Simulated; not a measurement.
# AgNd, PBEsol: a self-consistent calculation at fixed positions

Program: an electronic-structure code (development build), plane waves with its own PAW datasets. The cell is strained, with displaced atoms. It was generated, and needn't be a real material.

## Input

Lengths are in Å, energies in eV and positions fractional. Keys for the starting density, mixing and convergence are left out.

```yaml
crystal:
  lattice:
    - [3.826771, 0.020105, 0.023749]
    - [0.020105, 3.592213, 0.020187]
    - [0.023749, 0.020187, 3.647184]
  atoms:
    - { symbol: Ag, position: [0.980739, 0.998573, 0.053327] }
    - { symbol: Nd, position: [0.5029, 0.527568, 0.534826] }
kpoints:
  mp_grid: { grid: [5, 5, 5], shift: [0.0, 0.0, 0.5] }
magnetization:
  spin_polarized: false
scf:
  occupations: { method: fermi_dirac }
  lower_state_search: "off"
hamiltonian:
  pseudopotentials: { kind: paw }
  xc: pbesol
basis:
  ecutwfc: 420
```

## Result

- Free energy: -14756.7632 eV per cell, -7378.3816 eV per atom (its zero depends on the PAW datasets)
- Energy extrapolated to zero smearing: -14756.4476 eV per cell
- Valence electrons: 33
- k-points at the start of the run: 63
- Spin: not polarised

Electrons near each atom are the smooth valence density's integral over a sphere (radii in Å: Ag 1.40, Nd 1.40). The spheres may overlap, only waves up to 11 Å⁻¹ are summed, and the values aren't ionic charges.

| Atom | Electrons |
|---|---|
| Ag 1 | 18.12 |
| Nd 2 | 11.53 |

Long-wave Fourier components of the smooth valence density, as its integral over the cell times exp(-iG·r), in electrons:

| h k l | d, Å | Re | Im |
|---|---|---|---|
| 1 0 0 | 3.826 | 6.10 | 1.93 |
| 0 0 1 | 3.647 | 5.62 | -2.96 |
| 0 1 0 | 3.592 | 6.34 | 1.51 |
| 1 0 1 | 2.657 | 16.5 | -3.72 |
| 1 1 0 | 2.633 | 16.6 | 0.43 |
| 1 0 -1 | 2.623 | 15.4 | 6.05 |
| 1 -1 0 | 2.605 | 16.4 | 2.08 |
| 0 1 1 | 2.573 | 15.4 | -5.56 |
| 0 1 -1 | 2.545 | 15.5 | 3.94 |
| 1 1 1 | 2.152 | 5.33 | -0.30 |
| 1 -1 1 | 2.120 | 4.94 | -1.74 |
| 1 -1 -1 | 2.119 | 4.54 | 2.48 |
| 1 1 -1 | 2.118 | 4.20 | 3.89 |
| 2 0 0 | 1.913 | 10.4 | 1.77 |

This state isn't known to be the ground state.
